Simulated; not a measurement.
# Y2As4Pd2, a composed functional: a self-consistent calculation at fixed positions

Program: an electronic-structure code (development build), plane waves with its own PAW datasets. The cell is a known structure type with other elements put in, then strained and with its atoms displaced. It was generated, and needn't be a real material.

## Input

Lengths are in Å, energies in eV and positions fractional. Keys for the starting density, mixing and convergence are left out.

```yaml
crystal:
  lattice:
    - [4.040943, -9.4e-05, 0.000136]
    - [-9.4e-05, 4.042391, -0.000249]
    - [0.000345, -0.000633, 10.272916]
  atoms:
    - { symbol: "Y", position: [0.255587, 0.259048, 0.22201] }
    - { symbol: "Y", position: [0.74842, 0.734297, 0.763306] }
    - { symbol: As, position: [0.733532, 0.22576, 0.00427] }
    - { symbol: As, position: [0.233385, 0.717095, 0.007843] }
    - { symbol: As, position: [0.755839, 0.753941, 0.340032] }
    - { symbol: As, position: [0.276737, 0.284547, 0.676072] }
    - { symbol: Pd, position: [0.725364, 0.241327, 0.50318] }
    - { symbol: Pd, position: [0.238734, 0.729627, 0.496601] }
kpoints:
  mp_grid: { grid: [5, 5, 2], shift: [0.0, 0.0, 0.5] }
magnetization:
  spin_polarized: false
scf:
  occupations: { method: fermi_dirac, width: 0.0547 }
  lower_state_search: "off"
hamiltonian:
  pseudopotentials: { kind: paw }
  xc: { exchange: { rpbe: 0.67, b88: 0.33 }, correlation: pbe }
basis:
  ecutwfc: 420
```

## Result

- Free energy: -41143.9722 eV per cell, -5142.9965 eV per atom (its zero depends on the PAW datasets)
- Energy extrapolated to zero smearing: -41143.9313 eV per cell
- Valence electrons: 118
- k-points at the start of the run: 25
- Spin: not polarised

Electrons near each atom are the smooth valence density's integral over a sphere (radii in Å: Y 1.40, As 1.40, Pd 1.40). The spheres may overlap, only waves up to 11 Å⁻¹ are summed, and the values aren't ionic charges.

| Atom | Electrons |
|---|---|
| Y 1 | 8.84 |
| Y 2 | 8.84 |
| As 3 | 13.92 |
| As 4 | 13.93 |
| As 5 | 14.13 |
| As 6 | 14.16 |
| Pd 7 | 17.34 |
| Pd 8 | 17.35 |

Long-wave Fourier components of the smooth valence density, as its integral over the cell times exp(-iG·r), in electrons:

| h k l | d, Å | Re | Im |
|---|---|---|---|
| 0 0 1 | 10.273 | -17.3 | -0.27 |
| 0 0 2 | 5.136 | 27.5 | -2.06 |
| 0 1 0 | 4.042 | -5.04 | -0.01 |
| 1 0 0 | 4.041 | -3.04 | -0.02 |
| 0 1 -1 | 3.762 | -6.35 | 0.85 |
| 0 1 1 | 3.761 | 8.78 | -4.35 |
| 1 0 1 | 3.761 | 7.73 | -3.53 |
| 1 0 -1 | 3.760 | -4.28 | 0.45 |
| 0 0 3 | 3.424 | 12.9 | -6.51 |
| 0 1 -2 | 3.177 | 21.6 | -0.93 |
| 0 1 2 | 3.176 | -20.2 | 3.28 |
| 1 0 2 | 3.176 | -19.8 | 3.23 |
| 1 0 -2 | 3.176 | 20.0 | -0.51 |
| 1 -1 0 | 2.858 | -12.5 | 1.02 |

This state isn't known to be the ground state.
